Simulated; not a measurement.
# Zn4Se4, PBE: a self-consistent calculation at fixed positions

Program: an electronic-structure code (development build), plane waves with its own PAW datasets. The cell is strained, with displaced atoms. It was generated, and needn't be a real material.

## Input

Lengths are in Å, energies in eV and positions fractional. Keys for the starting density, mixing and convergence are left out.

```yaml
crystal:
  lattice:
    - [-2.894334, 5.773593, 2.873792]
    - [2.926808, -2.819524, 5.645514]
    - [2.858431, 2.845305, 0.047079]
  atoms:
    - { symbol: Zn, position: [0.106952, 0.195269, 0.444522] }
    - { symbol: Zn, position: [0.136448, 0.706765, 0.932116] }
    - { symbol: Zn, position: [0.622836, 0.924805, 0.228578] }
    - { symbol: Zn, position: [0.630667, 0.452314, 0.6424] }
    - { symbol: Se, position: [0.012202, 0.99764, 0.980917] }
    - { symbol: Se, position: [0.001102, 0.492379, 0.477313] }
    - { symbol: Se, position: [0.488521, 0.752397, 0.781371] }
    - { symbol: Se, position: [0.503606, 0.264566, 0.283358] }
kpoints:
  mp_grid: { grid: [3, 3, 5], shift: [0.0, 0.0, 0.5] }
magnetization:
  spin_polarized: false
scf:
  occupations: { method: fermi_dirac }
  lower_state_search: "off"
hamiltonian:
  pseudopotentials: { kind: paw }
  xc: pbe
basis:
  ecutwfc: 420
```

## Result

- Free energy: -35157.4642 eV per cell, -4394.6830 eV per atom (its zero depends on the PAW datasets)
- Energy extrapolated to zero smearing: -35157.4642 eV per cell
- Valence electrons: 112
- k-points at the start of the run: 23
- Spin: not polarised

Electrons near each atom are the smooth valence density's integral over a sphere (radii in Å: Zn 1.40, Se 1.40). The spheres may overlap, only waves up to 11 Å⁻¹ are summed, and the values aren't ionic charges.

| Atom | Electrons |
|---|---|
| Zn 1 | 11.35 |
| Zn 2 | 11.37 |
| Zn 3 | 11.22 |
| Zn 4 | 11.38 |
| Se 5 | 15.16 |
| Se 6 | 15.15 |
| Se 7 | 15.18 |
| Se 8 | 15.10 |

Long-wave Fourier components of the smooth valence density, as its integral over the cell times exp(-iG·r), in electrons:

| h k l | d, Å | Re | Im |
|---|---|---|---|
| 0 1 0 | 6.831 | -1.10 | 1.50 |
| 1 0 0 | 6.643 | 0.39 | -1.39 |
| 1 -1 0 | 5.284 | 0.32 | 0.93 |
| 1 1 0 | 4.370 | 3.62 | -4.48 |
| 1 0 1 | 3.869 | 5.34 | -4.08 |
| 0 0 1 | 3.848 | -5.03 | -1.55 |
| 0 1 1 | 3.468 | 1.50 | 11.3 |
| 0 2 0 | 3.415 | -1.78 | 6.00 |
| 1 -1 1 | 3.414 | 0.68 | 2.51 |
| 2 0 0 | 3.322 | 46.5 | -35.8 |
| 1 1 1 | 3.321 | 46.8 | 32.5 |
| 1 -2 0 | 3.300 | 42.6 | 35.3 |
| 0 1 -1 | 3.248 | 47.1 | 34.9 |
| 2 -1 0 | 3.236 | 1.23 | 1.68 |

This state isn't known to be the ground state.
